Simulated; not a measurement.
# Ni3In, a composed functional: a self-consistent calculation at fixed positions

Program: an electronic-structure code (development build), plane waves with its own PAW datasets. The cell is a known structure type with other elements put in, at an estimated volume. It was generated, and needn't be a real material.

## Input

Lengths are in Å, energies in eV and positions fractional. Keys for the starting density, mixing and convergence are left out.

```yaml
crystal:
  lattice:
    - [3.68532583, 0.0, 0.0]
    - [0.0, 3.68532583, 0.0]
    - [0.0, 0.0, 3.68532583]
  atoms:
    - { symbol: Ni, position: [0.5, 0.5, 0.0], spin: 2.0 }
    - { symbol: Ni, position: [0.0, 0.5, 0.5], spin: 2.0 }
    - { symbol: Ni, position: [0.5, 0.0, 0.5], spin: 2.0 }
    - { symbol: In, position: [0.0, 0.0, 0.0], spin: 0.0 }
kpoints:
  mp_grid: { grid: [5, 5, 5], shift: [0, 0, 0] }
magnetization:
  spin_polarized: true
scf:
  occupations: { method: gaussian, width: 0.0354 }
hamiltonian:
  pseudopotentials: { kind: paw }
  xc:
    exchange: pbe
    correlation: pbe
    exx: { coeff: 0.382, omega: 0.137 }
basis:
  ecutwfc: 420
```

## Result

- Free energy: -23115.8183 eV per cell, -5778.9546 eV per atom (its zero depends on the PAW datasets)
- Energy extrapolated to zero smearing: -23115.8177 eV per cell
- Valence electrons: 67
- k-points at the start of the run: 10
- Spin: collinear
- Total spin moment of the cell: about 2.2 μB

Electrons near each atom are the smooth valence density's integral over a sphere (radii in Å: Ni 1.38, In 1.40). The spheres may overlap, only waves up to 11 Å⁻¹ are summed, and the values aren't ionic charges. The spin moments are the program's own, from other spheres that don't overlap.

| Atom | Electrons | Spin moment, μB |
|---|---|---|
| Ni 1 | 17.84 | 0.84 |
| Ni 2 | 17.84 | 0.84 |
| Ni 3 | 17.84 | 0.84 |
| In 4 | 11.91 | -0.05 |

Long-wave Fourier components of the smooth valence density, as the integral over the cell of the density times exp(-iG·r), in electrons:

| h k l | d, Å | Re | Im |
|---|---|---|---|
| 0 0 1 | 3.685 | -5.96 | 0.00 |
| 0 1 0 | 3.685 | -5.96 | 0.00 |
| 1 0 0 | 3.685 | -5.96 | 0.00 |
| 0 1 1 | 2.606 | -6.12 | 0.00 |
| 0 1 -1 | 2.606 | -6.12 | 0.00 |
| 1 0 1 | 2.606 | -6.12 | 0.00 |
| 1 0 -1 | 2.606 | -6.12 | 0.00 |
| 1 1 0 | 2.606 | -6.12 | 0.00 |
| 1 -1 0 | 2.606 | -6.12 | 0.00 |
| 1 1 1 | 2.128 | 38.3 | 0.00 |
| 1 1 -1 | 2.128 | 38.3 | 0.00 |
| 1 -1 1 | 2.128 | 38.3 | 0.00 |
| 1 -1 -1 | 2.128 | 38.3 | 0.00 |
| 0 0 2 | 1.843 | 33.6 | 0.00 |

This state isn't known to be the ground state.
